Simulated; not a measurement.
# Sn4F10O2, a composed functional: a self-consistent calculation at fixed positions

Program: an electronic-structure code (development build), plane waves with its own PAW datasets. The cell is strained, with displaced atoms. It was generated, and needn't be a real material.

## Input

Lengths are in Å, energies in eV and positions fractional. Keys for the starting density, mixing and convergence are left out.

```yaml
crystal:
  lattice:
    - [4.567178, 3.623666, 0.018745]
    - [4.36931, -3.350827, 0.045374]
    - [-0.986814, -3.48285, -7.307685]
  atoms:
    - { symbol: Sn, position: [0.705132, 0.040483, 0.696057] }
    - { symbol: Sn, position: [0.321913, 0.943252, 0.338292] }
    - { symbol: Sn, position: [0.994258, 0.479705, 0.525625] }
    - { symbol: Sn, position: [0.531106, 0.480011, 0.002182] }
    - { symbol: F, position: [0.776927, 0.308408, 0.495877] }
    - { symbol: F, position: [0.206463, 0.700398, 0.47892] }
    - { symbol: F, position: [0.137336, 0.38863, 0.74879] }
    - { symbol: F, position: [0.836644, 0.590914, 0.249309] }
    - { symbol: F, position: [0.088931, 0.861982, 0.802765] }
    - { symbol: F, position: [0.34462, 0.690583, 0.194229] }
    - { symbol: F, position: [0.947155, 0.109493, 0.221641] }
    - { symbol: F, position: [0.707119, 0.296046, 0.811607] }
    - { symbol: F, position: [0.631835, 0.820991, 0.848562] }
    - { symbol: F, position: [0.33993, 0.198028, 0.16528] }
    - { symbol: O, position: [0.701825, 0.789055, 0.493265] }
    - { symbol: O, position: [0.328435, 0.168699, 0.519647] }
kpoints:
  mp_grid: { grid: [4, 4, 3], shift: [0.5, 0.0, 0.5] }
magnetization:
  spin_polarized: false
scf:
  occupations: { method: fermi_dirac, width: 0.0693 }
  lower_state_search: "off"
hamiltonian:
  pseudopotentials: { kind: paw }
  xc:
    exchange: { pbe: { weight: 1.0, kappa: 1.114, mu: 0.1477 } }
    correlation: { pbe: { weight: 1.0, beta: 0.0345 } }
basis:
  ecutwfc: 420
```

## Result

- Free energy: -33096.6320 eV per cell, -2068.5395 eV per atom (its zero depends on the PAW datasets)
- Energy extrapolated to zero smearing: -33096.6320 eV per cell
- Valence electrons: 138
- k-points at the start of the run: 24
- Spin: not polarised

Electrons near each atom are the smooth valence density's integral over a sphere (radii in Å: Sn 1.40, F 0.96, O 0.95). The spheres may overlap, only waves up to 11 Å⁻¹ are summed, and the values aren't ionic charges.

| Atom | Electrons |
|---|---|
| Sn 1 | 13.14 |
| Sn 2 | 13.09 |
| Sn 3 | 14.24 |
| Sn 4 | 11.82 |
| F 5 | 6.89 |
| F 6 | 6.78 |
| F 7 | 6.96 |
| F 8 | 6.71 |
| F 9 | 6.70 |
| F 10 | 6.73 |
| F 11 | 6.74 |
| F 12 | 6.81 |
| F 13 | 6.79 |
| F 14 | 6.76 |
| O 15 | 5.76 |
| O 16 | 5.72 |

Long-wave Fourier components of the smooth valence density, as its integral over the cell times exp(-iG·r), in electrons:

| h k l | d, Å | Re | Im |
|---|---|---|---|
| 0 0 1 | 7.314 | -19.7 | 1.44 |
| 1 0 -1 | 5.398 | 1.88 | -1.25 |
| 0 1 0 | 5.141 | -1.65 | -1.26 |
| 1 0 0 | 5.135 | -3.07 | 3.12 |
| 0 1 1 | 4.873 | 2.39 | 0.02 |
| 1 1 0 | 4.426 | -0.91 | -6.35 |
| 1 1 -1 | 4.021 | 43.5 | 4.92 |
| 1 0 -2 | 3.832 | -7.43 | 3.21 |
| 0 1 -1 | 3.755 | -11.2 | -1.51 |
| 0 0 2 | 3.657 | -7.71 | 2.48 |
| 1 1 1 | 3.589 | -2.04 | -0.32 |
| 1 0 1 | 3.560 | -34.9 | 5.22 |
| 1 -1 -1 | 3.482 | 42.0 | 4.38 |
| 0 1 2 | 3.455 | -38.2 | 5.81 |

This state isn't known to be the ground state.
